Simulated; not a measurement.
# Ce8Cu8, PBE: a self-consistent calculation at fixed positions

Program: an electronic-structure code (development build), plane waves with its own PAW datasets. The cell is strained, with displaced atoms. It was generated, and needn't be a real material.

## Input

Lengths are in Å, energies in eV and positions fractional. Keys for the starting density, mixing and convergence are left out.

```yaml
crystal:
  lattice:
    - [7.341448, 0.154772, -0.075017]
    - [0.182334, 8.537424, 0.183988]
    - [-0.065357, 0.136066, 6.131058]
  atoms:
    - { symbol: Ce, position: [0.186524, 0.12157, 0.155007] }
    - { symbol: Ce, position: [0.161262, 0.60607, 0.130629] }
    - { symbol: Ce, position: [0.345865, 0.371628, 0.655841] }
    - { symbol: Ce, position: [0.336606, 0.863508, 0.666993] }
    - { symbol: Ce, position: [0.664832, 0.133116, 0.357224] }
    - { symbol: Ce, position: [0.660524, 0.644536, 0.337043] }
    - { symbol: Ce, position: [0.831536, 0.358143, 0.863117] }
    - { symbol: Ce, position: [0.832001, 0.866236, 0.858431] }
    - { symbol: Cu, position: [0.043654, 0.116677, 0.604318] }
    - { symbol: Cu, position: [0.030753, 0.628726, 0.577526] }
    - { symbol: Cu, position: [0.453174, 0.379338, 0.121319] }
    - { symbol: Cu, position: [0.462677, 0.876219, 0.094844] }
    - { symbol: Cu, position: [0.536046, 0.121703, 0.910864] }
    - { symbol: Cu, position: [0.539619, 0.64322, 0.907764] }
    - { symbol: Cu, position: [0.965119, 0.364618, 0.411698] }
    - { symbol: Cu, position: [0.916808, 0.868568, 0.398286] }
kpoints:
  mp_grid: { grid: [3, 2, 3], shift: [0.5, 0.5, 0.0] }
magnetization:
  spin_polarized: false
scf:
  occupations: { method: fermi_dirac }
  lower_state_search: "off"
hamiltonian:
  pseudopotentials: { kind: paw }
  xc: pbe
basis:
  ecutwfc: 420
```

## Result

- Free energy: -105606.2915 eV per cell, -6600.3932 eV per atom (its zero depends on the PAW datasets)
- Energy extrapolated to zero smearing: -105605.3123 eV per cell
- Valence electrons: 248
- k-points at the start of the run: 9
- Spin: not polarised

Electrons near each atom are the smooth valence density's integral over a sphere (radii in Å: Ce 1.40, Cu 1.40). The spheres may overlap, only waves up to 11 Å⁻¹ are summed, and the values aren't ionic charges.

| Atom | Electrons |
|---|---|
| Ce 1 | 9.31 |
| Ce 2 | 9.32 |
| Ce 3 | 9.33 |
| Ce 4 | 9.37 |
| Ce 5 | 9.34 |
| Ce 6 | 9.39 |
| Ce 7 | 9.31 |
| Ce 8 | 9.33 |
| Cu 9 | 18.54 |
| Cu 10 | 18.56 |
| Cu 11 | 18.59 |
| Cu 12 | 18.73 |
| Cu 13 | 18.64 |
| Cu 14 | 18.67 |
| Cu 15 | 18.55 |
| Cu 16 | 18.59 |

Long-wave Fourier components of the smooth valence density, as the integral over the cell of the density times exp(-iG·r), in electrons:

| h k l | d, Å | Re | Im |
|---|---|---|---|
| 0 1 0 | 8.525 | 2.81 | 2.35 |
| 1 0 0 | 7.335 | -3.88 | 3.66 |
| 0 0 1 | 6.126 | 1.37 | -3.54 |
| 1 1 0 | 5.683 | -8.91 | 1.80 |
| 1 -1 0 | 5.445 | 3.42 | 6.31 |
| 0 1 1 | 5.083 | 0.87 | 6.08 |
| 0 1 -1 | 4.873 | 3.11 | -1.67 |
| 1 0 -1 | 4.754 | -90.1 | -6.89 |
| 1 0 1 | 4.651 | -85.5 | -1.28 |
| 0 2 0 | 4.263 | -8.61 | 0.51 |
| 1 1 1 | 4.192 | 6.45 | 0.04 |
| 1 -1 -1 | 4.164 | -4.64 | 4.43 |
| 1 1 -1 | 4.141 | -5.65 | -8.41 |
| 1 -1 1 | 3.982 | -3.27 | -2.53 |

This state isn't known to be the ground state. Spin polarisation was switched off, and a magnetic state may lie much lower.
